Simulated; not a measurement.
# CoTi, PBE: a self-consistent calculation at fixed positions

Program: an electronic-structure code (development build), plane waves with its own PAW datasets. The cell is a known structure type with other elements put in, then strained and with its atoms displaced. It was generated, and needn't be a real material.

## Input

Lengths are in Å, energies in eV and positions fractional. Keys for the starting density, mixing and convergence are left out.

```yaml
crystal:
  lattice:
    - [2.9548, 0.007517, 0.00612]
    - [0.007517, 2.946455, -0.0027]
    - [0.00612, -0.0027, 2.926303]
  atoms:
    - { symbol: Co, position: [0.027345, 0.970423, 0.072865] }
    - { symbol: Ti, position: [0.558202, 0.546372, 0.545327] }
kpoints:
  mp_grid: { grid: [6, 6, 6], shift: [0.0, 0.0, 0.5] }
magnetization:
  spin_polarized: false
scf:
  occupations: { method: fermi_dirac }
  lower_state_search: "off"
hamiltonian:
  pseudopotentials: { kind: paw }
  xc: pbe
basis:
  ecutwfc: 420
```

## Result

- Free energy: -7626.4534 eV per cell, -3813.2267 eV per atom (its zero depends on the PAW datasets)
- Energy extrapolated to zero smearing: -7626.4117 eV per cell
- Valence electrons: 29
- k-points at the start of the run: 108
- Spin: not polarised

Electrons near each atom are the smooth valence density's integral over a sphere (radii in Å: Co 1.39, Ti 1.40). The spheres may overlap, only waves up to 11 Å⁻¹ are summed, and the values aren't ionic charges.

| Atom | Electrons |
|---|---|
| Co 1 | 17.09 |
| Ti 2 | 11.31 |

Long-wave Fourier components of the smooth valence density, as its integral over the cell times exp(-iG·r), in electrons:

| h k l | d, Å | Re | Im |
|---|---|---|---|
| 1 0 0 | 2.955 | 5.62 | 0.46 |
| 0 1 0 | 2.946 | 5.41 | 4.43 |
| 0 0 1 | 2.926 | 4.32 | -3.52 |
| 1 1 0 | 2.092 | 13.9 | -2.94 |
| 1 0 1 | 2.083 | 12.0 | -8.86 |
| 1 -1 0 | 2.081 | 14.3 | -3.83 |
| 0 1 -1 | 2.078 | 12.9 | 5.89 |
| 1 0 -1 | 2.075 | 14.4 | 2.38 |
| 0 1 1 | 2.074 | 13.7 | -5.37 |
| 1 1 1 | 1.703 | 5.09 | -0.41 |
| 1 1 -1 | 1.700 | 3.68 | 5.06 |
| 1 -1 1 | 1.699 | 2.00 | -4.56 |
| 1 -1 -1 | 1.692 | 4.34 | 0.02 |
| 2 0 0 | 1.477 | 8.65 | -4.25 |

This state isn't known to be the ground state.
